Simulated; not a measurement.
# Hf2Al2Ge2, a composed functional: a self-consistent calculation at fixed positions

Program: an electronic-structure code (development build), plane waves with its own PAW datasets. The cell is a known structure type with other elements put in, at an estimated volume. It was generated, and needn't be a real material.

## Input

Lengths are in Å, energies in eV and positions fractional. Keys for the starting density, mixing and convergence are left out.

```yaml
crystal:
  lattice:
    - [4.06994, 0.0, 0.0]
    - [0.0, 4.06994, 0.0]
    - [0.0, 0.0, 6.16938]
  atoms:
    - { symbol: Hf, position: [0.0, 0.0, 0.0] }
    - { symbol: Hf, position: [0.5, 0.5, 0.0] }
    - { symbol: Al, position: [0.5, 0.0, 0.727] }
    - { symbol: Al, position: [0.0, 0.5, 0.273] }
    - { symbol: Ge, position: [0.5, 0.0, 0.28] }
    - { symbol: Ge, position: [0.0, 0.5, 0.72] }
kpoints:
  mp_grid: { grid: [3, 3, 2], shift: [0, 0, 0] }
magnetization:
  spin_polarized: false
scf:
  occupations: { method: fermi_dirac }
hamiltonian:
  pseudopotentials: { kind: paw }
  xc:
    exchange: pbe
    correlation: pbe
    exx: { coeff: 0.121, omega: 0.27 }
basis:
  ecutwfc: 420
```

## Result

The hybrid ran on the mesh above. Its free energy and density were then corrected to a 5×5×3 mesh, by adding the change that a PBE run showed between the two meshes.

- Free energy: -41108.5655 eV per cell, -6851.4276 eV per atom (its zero depends on the PAW datasets)
- Valence electrons: 86
- k-points at the start of the run: 6
- Spin: not polarised

Electrons near each atom are the smooth valence density's integral over a sphere (radii in Å: Hf 1.40, Al 1.40, Ge 1.40). The spheres may overlap, only waves up to 11 Å⁻¹ are summed, and the values aren't ionic charges.

| Atom | Electrons |
|---|---|
| Hf 1 | 24.67 |
| Hf 2 | 24.67 |
| Al 3 | 2.31 |
| Al 4 | 2.31 |
| Ge 5 | 13.19 |
| Ge 6 | 13.19 |

Long-wave Fourier components of the smooth valence density, as its integral over the cell times exp(-iG·r), in electrons:

| h k l | d, Å | Re | Im |
|---|---|---|---|
| 0 0 1 | 6.169 | 41.4 | 0.00 |
| 0 1 1 | 3.397 | 0.00 | -18.8 |
| 0 1 -1 | 3.397 | 0.00 | 18.8 |
| 1 0 1 | 3.397 | 0.00 | 18.8 |
| 1 0 -1 | 3.397 | 0.00 | -18.8 |
| 0 0 2 | 3.085 | 16.3 | 0.00 |
| 1 1 0 | 2.878 | 14.1 | 0.00 |
| 1 -1 0 | 2.878 | 14.1 | 0.00 |
| 1 1 1 | 2.608 | 34.7 | 0.00 |
| 1 1 -1 | 2.608 | 34.7 | 0.00 |
| 1 -1 1 | 2.608 | 34.7 | 0.00 |
| 1 -1 -1 | 2.608 | 34.7 | 0.00 |
| 0 1 2 | 2.458 | 0.00 | 6.36 |
| 0 1 -2 | 2.458 | 0.00 | -6.36 |

This state isn't known to be the ground state.
